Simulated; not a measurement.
# K3Ge, a composed functional: a self-consistent calculation at fixed positions

Program: an electronic-structure code (development build), plane waves with its own PAW datasets. The cell is a known structure type with other elements put in, at an estimated volume. It was generated, and needn't be a real material.

## Input

Lengths are in Å, energies in eV and positions fractional. Keys for the starting density, mixing and convergence are left out.

```yaml
crystal:
  lattice:
    - [0.0, 4.167722, 4.167722]
    - [4.167722, 0.0, 4.167722]
    - [4.167722, 4.167722, 0.0]
  atoms:
    - { symbol: K, position: [0.5, 0.5, 0.5] }
    - { symbol: K, position: [0.75, 0.75, 0.75] }
    - { symbol: Ge, position: [0.0, 0.0, 0.0] }
    - { symbol: K, position: [0.25, 0.25, 0.25] }
kpoints:
  mp_grid: { grid: [4, 4, 4], shift: [0.0, 0.0, 0.0] }
magnetization:
  spin_polarized: false
scf:
  occupations: { method: fermi_dirac }
  lower_state_search: "off"
hamiltonian:
  pseudopotentials: { kind: paw }
  xc: { exchange: r2scan, correlation: pbesol }
basis:
  ecutwfc: 500
```

## Result

- Free energy: -8945.3580 eV per cell, -2236.3395 eV per atom (its zero depends on the PAW datasets)
- Energy extrapolated to zero smearing: -8945.2666 eV per cell
- Valence electrons: 41
- k-points at the start of the run: 8
- Spin: not polarised

Electrons near each atom are the smooth valence density's integral over a sphere (radii in Å: K 1.40, Ge 1.40). The spheres may overlap, only waves up to 11 Å⁻¹ are summed, and the values aren't ionic charges.

| Atom | Electrons |
|---|---|
| K 1 | 7.83 |
| K 2 | 7.81 |
| Ge 3 | 12.66 |
| K 4 | 7.81 |

Long-wave Fourier components of the smooth valence density, as its integral over the cell times exp(-iG·r), in electrons:

| h k l | d, Å | Re | Im |
|---|---|---|---|
| 0 0 1 | 4.812 | 5.39 | 0.00 |
| 0 1 0 | 4.812 | 5.39 | 0.00 |
| 1 0 0 | 4.812 | 5.39 | 0.00 |
| 1 1 1 | 4.812 | 5.39 | 0.00 |
| 0 1 1 | 4.168 | 5.06 | 0.00 |
| 1 0 1 | 4.168 | 5.06 | 0.00 |
| 1 1 0 | 4.168 | 5.06 | 0.00 |
| 0 1 -1 | 2.947 | 24.3 | 0.00 |
| 1 0 -1 | 2.947 | 24.3 | 0.00 |
| 1 1 2 | 2.947 | 24.3 | 0.00 |
| 1 2 1 | 2.947 | 24.3 | 0.00 |
| 1 -1 0 | 2.947 | 24.3 | 0.00 |
| 2 1 1 | 2.947 | 24.3 | 0.00 |
| 0 1 2 | 2.513 | 4.25 | 0.00 |

This state isn't known to be the ground state.
